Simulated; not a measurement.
# H6CsBe2, r2SCAN: a self-consistent calculation at fixed positions

Program: an electronic-structure code (development build), plane waves with its own PAW datasets. The cell is a crystal's, with a point defect. It was generated, and needn't be a real material.

## Input

Lengths are in Å, energies in eV and positions fractional. Keys for the starting density, mixing and convergence are left out.

```yaml
crystal:
  lattice:
    - [5.08061, -0.003545, -0.020423]
    - [-0.004129, 5.875272, 0.033387]
    - [-2.442525, 0.043656, 7.501605]
  atoms:
    - { symbol: H, position: [0.906011, 0.247564, 0.623769] }
    - { symbol: H, position: [0.083853, 0.73697, 0.351891] }
    - { symbol: Cs, position: [0.804765, 0.227589, 0.224619] }
    - { symbol: H, position: [0.705746, 0.429942, 0.823227] }
    - { symbol: H, position: [0.315372, 0.959921, 0.183265] }
    - { symbol: H, position: [0.316539, 0.557321, 0.159997] }
    - { symbol: H, position: [0.699116, 0.046016, 0.818976] }
    - { symbol: Be, position: [0.770071, 0.241534, 0.761186] }
    - { symbol: Be, position: [0.238043, 0.741982, 0.226689] }
kpoints:
  mp_grid: { grid: [4, 3, 3], shift: [0.5, 0.0, 0.5] }
magnetization:
  spin_polarized: false
scf:
  occupations: { method: cold, width: 0.0106 }
  lower_state_search: "off"
hamiltonian:
  pseudopotentials: { kind: paw }
  xc: r2scan
basis:
  ecutwfc: 500
```

## Result

- Free energy: -5964.4555 eV per cell, -662.7173 eV per atom (its zero depends on the PAW datasets)
- Energy extrapolated to zero smearing: -5964.4552 eV per cell
- Valence electrons: 19
- k-points at the start of the run: 18
- Spin: not polarised

Electrons near each atom are the smooth valence density's integral over a sphere (radii in Å: H 0.66, Cs 1.40, Be 1.31). The spheres may overlap, only waves up to 11 Å⁻¹ are summed, and the values aren't ionic charges.

| Atom | Electrons |
|---|---|
| H 1 | 0.64 |
| H 2 | 0.66 |
| Cs 3 | 6.68 |
| H 4 | 0.70 |
| H 5 | 0.68 |
| H 6 | 0.72 |
| H 7 | 0.69 |
| Be 8 | 2.29 |
| Be 9 | 2.22 |

Long-wave Fourier components of the smooth valence density, as its integral over the cell times exp(-iG·r), in electrons:

| h k l | d, Å | Re | Im |
|---|---|---|---|
| 0 0 1 | 7.491 | 2.00 | -7.13 |
| 0 1 0 | 5.875 | 0.89 | -6.36 |
| 1 0 0 | 4.825 | 2.42 | 5.32 |
| 1 0 -1 | 4.798 | -0.41 | 2.34 |
| 0 1 1 | 4.649 | -0.67 | -1.30 |
| 0 1 -1 | 4.598 | 0.71 | -0.10 |
| 0 0 2 | 3.746 | -8.14 | -1.63 |
| 1 1 0 | 3.732 | 7.80 | -0.76 |
| 1 -1 -1 | 3.725 | -1.63 | -3.31 |
| 1 -1 0 | 3.724 | -7.57 | 2.19 |
| 1 1 -1 | 3.707 | 0.85 | 3.95 |
| 1 0 1 | 3.578 | -2.76 | -0.85 |
| 1 0 -2 | 3.546 | -0.16 | -3.33 |
| 0 1 2 | 3.175 | -2.09 | 2.93 |

This state isn't known to be the ground state.
